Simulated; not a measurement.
# O9P3HgNi, PBE: a self-consistent calculation at fixed positions

Program: an electronic-structure code (development build), plane waves with its own PAW datasets. The cell is a known structure type with other elements put in, then strained and with its atoms displaced. It was generated, and needn't be a real material.

## Input

Lengths are in Å, energies in eV and positions fractional. Keys for the starting density, mixing and convergence are left out.

```yaml
crystal:
  lattice:
    - [4.848426, 2.824315, 2.358479]
    - [-4.897946, 2.953731, 2.303778]
    - [0.087317, -5.703619, 2.237847]
  atoms:
    - { symbol: O, position: [0.657337, 0.918152, 0.948562] }
    - { symbol: O, position: [0.93267, 0.617577, 0.891091] }
    - { symbol: O, position: [0.897562, 0.94023, 0.62753] }
    - { symbol: P, position: [0.477187, 0.027331, 0.885553] }
    - { symbol: P, position: [0.894188, 0.481612, 0.033414] }
    - { symbol: P, position: [0.030794, 0.893086, 0.479412] }
    - { symbol: O, position: [0.27979, 0.888862, 0.62087] }
    - { symbol: O, position: [0.615518, 0.274893, 0.868502] }
    - { symbol: O, position: [0.870419, 0.62438, 0.270899] }
    - { symbol: Hg, position: [0.487942, 0.495972, 0.487073] }
    - { symbol: O, position: [0.36107, 0.103472, 0.059655] }
    - { symbol: O, position: [0.070459, 0.361249, 0.100741] }
    - { symbol: O, position: [0.098414, 0.076091, 0.364236] }
    - { symbol: Ni, position: [0.99311, 0.006951, 0.007425] }
kpoints:
  mp_grid: { grid: [4, 4, 4], shift: [0.0, 0.5, 0.5] }
magnetization:
  spin_polarized: false
scf:
  occupations: { method: fermi_dirac }
  lower_state_search: "off"
hamiltonian:
  pseudopotentials: { kind: paw }
  xc: pbe
basis:
  ecutwfc: 420
```

## Result

- Free energy: -27025.3086 eV per cell, -1930.3792 eV per atom (its zero depends on the PAW datasets)
- Energy extrapolated to zero smearing: -27025.1489 eV per cell
- Valence electrons: 107
- k-points at the start of the run: 32
- Spin: not polarised

Electrons near each atom are the smooth valence density's integral over a sphere (radii in Å: O 0.95, P 1.39, Hg 1.40, Ni 1.38). The spheres may overlap, only waves up to 11 Å⁻¹ are summed, and the values aren't ionic charges.

| Atom | Electrons |
|---|---|
| O 1 | 5.99 |
| O 2 | 6.00 |
| O 3 | 6.04 |
| P 4 | 10.55 |
| P 5 | 10.53 |
| P 6 | 10.57 |
| O 7 | 6.18 |
| O 8 | 6.05 |
| O 9 | 6.16 |
| Hg 10 | 18.39 |
| O 11 | 5.96 |
| O 12 | 5.92 |
| O 13 | 5.87 |
| Ni 14 | 17.95 |

Long-wave Fourier components of the smooth valence density, as its integral over the cell times exp(-iG·r), in electrons:

| h k l | d, Å | Re | Im |
|---|---|---|---|
| 1 0 0 | 5.381 | 12.8 | 3.00 |
| 0 1 0 | 5.377 | 12.8 | 0.20 |
| 0 0 1 | 5.322 | 12.3 | 1.09 |
| 0 1 -1 | 4.995 | 26.4 | -18.7 |
| 1 0 -1 | 4.880 | 27.6 | 19.0 |
| 1 -1 0 | 4.872 | 28.2 | -14.9 |
| 1 1 -1 | 3.682 | -13.5 | -4.36 |
| 1 -1 1 | 3.640 | -12.0 | -7.86 |
| 1 -1 -1 | 3.549 | -14.3 | 8.84 |
| 1 1 0 | 3.225 | 13.9 | 0.15 |
| 1 0 1 | 3.199 | 14.9 | 0.56 |
| 0 1 1 | 3.167 | 15.0 | -1.75 |
| 0 2 -1 | 2.961 | 8.81 | -2.63 |
| 0 1 -2 | 2.934 | 7.12 | 3.50 |

This state isn't known to be the ground state.
